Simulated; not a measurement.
# Ti8O24Ba8, r2SCAN +U: a self-consistent calculation at fixed positions

Program: an electronic-structure code (development build), plane waves with its own PAW datasets. The cell is a crystal's, with a point defect. It was generated, and needn't be a real material.

## Input

Lengths are in Å, energies in eV and positions fractional. Keys for the starting density, mixing and convergence are left out.

```yaml
crystal:
  lattice:
    - [8.01369101, 0.0, 0.0]
    - [0.0, 8.01369101, 0.0]
    - [0.0, 0.0, 8.01369101]
  atoms:
    - { symbol: Ti, position: [0.0, 0.0, 0.0], spin: 1.0 }
    - { symbol: Ti, position: [0.0, 0.0, 0.5] }
    - { symbol: Ti, position: [0.0, 0.5, 0.0] }
    - { symbol: Ti, position: [0.0, 0.5, 0.5] }
    - { symbol: Ti, position: [0.5, 0.0, 0.0] }
    - { symbol: Ti, position: [0.5, 0.0, 0.5] }
    - { symbol: Ti, position: [0.5, 0.5, 0.0] }
    - { symbol: Ti, position: [0.5, 0.5, 0.5] }
    - { symbol: O, position: [0.263729327, 0.0, 0.0] }
    - { symbol: O, position: [0.25, 0.0, 0.5] }
    - { symbol: O, position: [0.25, 0.5, 0.0] }
    - { symbol: O, position: [0.25, 0.5, 0.5] }
    - { symbol: O, position: [0.736270673, 0.0, 0.0] }
    - { symbol: O, position: [0.75, 0.0, 0.5] }
    - { symbol: O, position: [0.75, 0.5, 0.0] }
    - { symbol: O, position: [0.75, 0.5, 0.5] }
    - { symbol: O, position: [0.0, 0.263729327, 0.0] }
    - { symbol: O, position: [0.0, 0.25, 0.5] }
    - { symbol: O, position: [0.0, 0.736270673, 0.0] }
    - { symbol: O, position: [0.0, 0.75, 0.5] }
    - { symbol: O, position: [0.5, 0.25, 0.0] }
    - { symbol: O, position: [0.5, 0.25, 0.5] }
    - { symbol: O, position: [0.5, 0.75, 0.0] }
    - { symbol: O, position: [0.5, 0.75, 0.5] }
    - { symbol: O, position: [0.0, 0.0, 0.263729327] }
    - { symbol: O, position: [0.0, 0.0, 0.736270673] }
    - { symbol: O, position: [0.0, 0.5, 0.25] }
    - { symbol: O, position: [0.0, 0.5, 0.75] }
    - { symbol: O, position: [0.5, 0.0, 0.25] }
    - { symbol: O, position: [0.5, 0.0, 0.75] }
    - { symbol: O, position: [0.5, 0.5, 0.25] }
    - { symbol: O, position: [0.5, 0.5, 0.75] }
    - { symbol: Ba, position: [0.25, 0.25, 0.25] }
    - { symbol: Ba, position: [0.25, 0.25, 0.75] }
    - { symbol: Ba, position: [0.25, 0.75, 0.25] }
    - { symbol: Ba, position: [0.25, 0.75, 0.75] }
    - { symbol: Ba, position: [0.75, 0.25, 0.25] }
    - { symbol: Ba, position: [0.75, 0.25, 0.75] }
    - { symbol: Ba, position: [0.75, 0.75, 0.25] }
    - { symbol: Ba, position: [0.75, 0.75, 0.75] }
kpoints:
  mp_grid: { grid: [3, 3, 3], shift: [0.5, 0.5, 0.5] }
magnetization:
  spin_polarized: true
scf:
  occupations: { method: fermi_dirac, width: 0.0232 }
hamiltonian:
  pseudopotentials: { kind: paw }
  xc: r2scan
  hubbard:
    projectors: all-electron-ortho-atomic
    sites: [{ species: Ti, l: d, u_eff: 3.96 }]
basis:
  ecutwfc: 500
total_charge: -1
```

## Result

- Free energy: -81431.1332 eV per cell, -2035.7783 eV per atom (its zero depends on the PAW datasets)
- Energy extrapolated to zero smearing: -81431.1332 eV per cell
- Valence electrons: 321
- k-points at the start of the run: 14 (the crystal's symmetry wasn't imposed)
- Spin: collinear

Electrons near each atom are the smooth valence density's integral over a sphere (radii in Å: Ti 1.40, O 0.95, Ba 1.40). The spheres may overlap, only waves up to 11 Å⁻¹ are summed, and the values aren't ionic charges. The spin moments are the program's own, from other spheres that don't overlap.

| Atom | Electrons | Spin moment, μB |
|---|---|---|
| Ti 1 | 11.05 | 0.74 |
| Ti 2 | 11.87 | 0.01 |
| Ti 3 | 11.87 | 0.01 |
| Ti 4 | 11.53 | 0.00 |
| Ti 5 | 11.88 | 0.01 |
| Ti 6 | 11.53 | 0.00 |
| Ti 7 | 11.53 | 0.00 |
| Ti 8 | 11.52 | 0.00 |
| O 9 | 5.79 | 0.00 |
| O 10 | 5.77 | 0.00 |
| O 11 | 5.77 | 0.00 |
| O 12 | 5.77 | 0.00 |
| O 13 | 5.79 | 0.00 |
| O 14 | 5.77 | 0.00 |
| O 15 | 5.77 | 0.00 |
| O 16 | 5.77 | 0.00 |
| O 17 | 5.79 | -0.01 |
| O 18 | 5.77 | 0.00 |
| O 19 | 5.79 | -0.01 |
| O 20 | 5.77 | 0.00 |
| O 21 | 5.77 | 0.00 |
| O 22 | 5.77 | 0.00 |
| O 23 | 5.77 | 0.00 |
| O 24 | 5.77 | 0.00 |
| O 25 | 5.79 | -0.01 |
| O 26 | 5.79 | -0.01 |
| O 27 | 5.77 | 0.00 |
| O 28 | 5.77 | 0.00 |
| O 29 | 5.77 | 0.00 |
| O 30 | 5.77 | 0.00 |
| O 31 | 5.77 | 0.00 |
| O 32 | 5.77 | 0.00 |
| Ba 33 | 7.46 | 0.00 |
| Ba 34 | 7.46 | 0.00 |
| Ba 35 | 7.46 | 0.00 |
| Ba 36 | 7.46 | 0.00 |
| Ba 37 | 7.46 | 0.00 |
| Ba 38 | 7.46 | 0.00 |
| Ba 39 | 7.46 | 0.00 |
| Ba 40 | 7.46 | 0.00 |

Long-wave Fourier components of the smooth valence density, as its integral over the cell times exp(-iG·r), in electrons:

| h k l | d, Å | Re | Im |
|---|---|---|---|
| 0 0 1 | 8.014 | -0.90 | 0.00 |
| 0 1 0 | 8.014 | -0.90 | 0.00 |
| 1 0 0 | 8.014 | -0.93 | 0.00 |
| 0 1 1 | 5.667 | -1.89 | 0.00 |
| 0 1 -1 | 5.667 | -1.93 | 0.00 |
| 1 0 1 | 5.667 | -1.93 | 0.00 |
| 1 0 -1 | 5.667 | -1.93 | 0.00 |
| 1 1 0 | 5.667 | -1.93 | 0.00 |
| 1 -1 0 | 5.667 | -1.93 | 0.00 |
| 1 1 1 | 4.627 | -2.78 | 0.00 |
| 1 1 -1 | 4.627 | -2.81 | 0.00 |
| 1 -1 1 | 4.627 | -2.81 | 0.00 |
| 1 -1 -1 | 4.627 | -2.78 | 0.00 |
| 0 0 2 | 4.007 | 68.1 | 0.00 |

This state isn't known to be the ground state.
